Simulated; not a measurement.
# Pd5I2Al, PBE: a self-consistent calculation at fixed positions

Program: an electronic-structure code (development build), plane waves with its own PAW datasets. The cell is strained, with displaced atoms. It was generated, and needn't be a real material.

## Input

Lengths are in Å, energies in eV and positions fractional. Keys for the starting density, mixing and convergence are left out.

```yaml
crystal:
  lattice:
    - [0.03057, 3.958349, -0.080434]
    - [4.101492, 0.03057, 0.051038]
    - [1.942852, 2.188588, -9.625443]
  atoms:
    - { symbol: Pd, position: [0.032688, 0.014316, 0.030981] }
    - { symbol: I, position: [0.1512, 0.255853, 0.626663] }
    - { symbol: I, position: [0.861797, 0.711157, 0.371167] }
    - { symbol: Pd, position: [0.550052, 0.062205, 0.843808] }
    - { symbol: Pd, position: [0.140865, 0.632844, 0.808226] }
    - { symbol: Pd, position: [0.471376, 0.931483, 0.169635] }
    - { symbol: Pd, position: [0.918331, 0.410381, 0.169812] }
    - { symbol: Al, position: [0.594191, 0.514044, 0.998683] }
kpoints:
  mp_grid: { grid: [5, 5, 2], shift: [0.5, 0.5, 0.5] }
magnetization:
  spin_polarized: false
scf:
  occupations: { method: fermi_dirac }
  lower_state_search: "off"
hamiltonian:
  pseudopotentials: { kind: paw }
  xc: pbe
basis:
  ecutwfc: 420
```

## Result

- Free energy: -50427.7331 eV per cell, -6303.4666 eV per atom (its zero depends on the PAW datasets)
- Energy extrapolated to zero smearing: -50427.6485 eV per cell
- Valence electrons: 127
- k-points at the start of the run: 25
- Spin: not polarised

Electrons near each atom are the smooth valence density's integral over a sphere (radii in Å: Pd 1.40, I 1.40, Al 1.40). The spheres may overlap, only waves up to 11 Å⁻¹ are summed, and the values aren't ionic charges.

| Atom | Electrons |
|---|---|
| Pd 1 | 17.94 |
| I 2 | 15.11 |
| I 3 | 15.15 |
| Pd 4 | 17.49 |
| Pd 5 | 17.39 |
| Pd 6 | 17.66 |
| Pd 7 | 17.73 |
| Al 8 | 2.47 |

Long-wave Fourier components of the smooth valence density, as its integral over the cell times exp(-iG·r), in electrons:

| h k l | d, Å | Re | Im |
|---|---|---|---|
| 0 0 1 | 9.602 | 29.5 | -3.19 |
| 0 0 2 | 4.801 | -18.3 | -7.16 |
| 0 1 0 | 4.031 | 13.7 | 1.90 |
| 0 1 1 | 3.989 | 29.6 | -0.41 |
| 1 0 1 | 3.906 | 20.4 | -5.59 |
| 1 0 0 | 3.843 | 21.4 | -4.82 |
| 0 1 -1 | 3.494 | 8.31 | -1.06 |
| 1 0 2 | 3.428 | -2.45 | -7.07 |
| 0 1 2 | 3.413 | -12.8 | -8.28 |
| 1 0 -1 | 3.305 | -23.4 | 3.12 |
| 0 0 3 | 3.201 | -20.6 | -8.20 |
| 1 1 1 | 2.870 | -13.2 | 3.00 |
| 0 1 -2 | 2.840 | 33.4 | -2.74 |
| 1 -1 0 | 2.824 | -19.5 | -0.38 |

This state isn't known to be the ground state.
